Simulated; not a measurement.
# Pb2W2O8, a composed functional: a self-consistent calculation at fixed positions

Program: an electronic-structure code (development build), plane waves with its own PAW datasets. The cell matches entry 9014025 of the Crystallography Open Database, at 1.036 times its volume per atom.

## Input

Lengths are in Å, energies in eV and positions fractional. Keys for the starting density, mixing and convergence are left out.

```yaml
crystal:
  lattice:
    - [-2.75491477, 2.75491477, 6.09643741]
    - [2.75491477, -2.75491477, 6.09643741]
    - [2.75491477, 2.75491477, -6.09643741]
  atoms:
    - { symbol: Pb, position: [0.5, 0.5, 0.0] }
    - { symbol: Pb, position: [0.25, 0.75, 0.5] }
    - { symbol: W, position: [0.0, 0.0, 0.0] }
    - { symbol: W, position: [0.75, 0.25, 0.5] }
    - { symbol: O, position: [0.1843, 0.3343, 0.3774] }
    - { symbol: O, position: [0.0843, 0.2069, 0.65] }
    - { symbol: O, position: [0.9569, 0.8069, 0.6226] }
    - { symbol: O, position: [0.5569, 0.4343, 0.35] }
    - { symbol: O, position: [0.5657, 0.9157, 0.1226] }
    - { symbol: O, position: [0.6657, 0.0431, 0.85] }
    - { symbol: O, position: [0.7931, 0.4431, 0.8774] }
    - { symbol: O, position: [0.1931, 0.8157, 0.15] }
kpoints:
  mp_grid: { grid: [4, 4, 5], shift: [0.0, 0.0, 0.5] }
magnetization:
  spin_polarized: false
scf:
  occupations: { method: fermi_dirac, width: 0.0726 }
  lower_state_search: "off"
hamiltonian:
  pseudopotentials: { kind: paw }
  xc: { exchange: pbe, correlation: pbe }
basis:
  ecutwfc: 420
```

## Result

- Free energy: -49124.7061 eV per cell, -4093.7255 eV per atom (its zero depends on the PAW datasets)
- Energy extrapolated to zero smearing: -49124.7061 eV per cell
- Valence electrons: 104
- k-points at the start of the run: 42
- Spin: not polarised

Electrons near each atom are the smooth valence density's integral over a sphere (radii in Å: Pb 1.40, W 1.40, O 0.95). The spheres may overlap, only waves up to 11 Å⁻¹ are summed, and the values aren't ionic charges.

| Atom | Electrons |
|---|---|
| Pb 1 | 11.74 |
| Pb 2 | 11.74 |
| W 3 | 13.87 |
| W 4 | 13.87 |
| O 5 | 5.73 |
| O 6 | 5.73 |
| O 7 | 5.72 |
| O 8 | 5.73 |
| O 9 | 5.73 |
| O 10 | 5.73 |
| O 11 | 5.72 |
| O 12 | 5.73 |

Long-wave Fourier components of the smooth valence density, as its integral over the cell times exp(-iG·r), in electrons:

| h k l | d, Å | Re | Im |
|---|---|---|---|
| 0 1 0 | 5.021 | 2.50 | -2.50 |
| 0 1 -1 | 5.021 | 2.50 | 2.50 |
| 1 0 0 | 5.021 | 2.50 | 2.50 |
| 1 0 -1 | 5.021 | 2.50 | -2.50 |
| 0 2 -1 | 3.283 | 30.2 | 0.00 |
| 1 1 0 | 3.283 | 30.2 | 0.00 |
| 1 1 -2 | 3.283 | 30.2 | 0.00 |
| 2 0 -1 | 3.283 | 30.2 | 0.00 |
| 1 2 -1 | 3.271 | 8.99 | 8.99 |
| 1 2 -2 | 3.271 | 8.99 | -8.99 |
| 2 1 -1 | 3.271 | 8.99 | -8.99 |
| 2 1 -2 | 3.271 | 8.99 | 8.99 |
| 2 2 -2 | 3.048 | 22.5 | 0.00 |
| 1 -1 -1 | 2.755 | 12.3 | 0.00 |

This state isn't known to be the ground state.
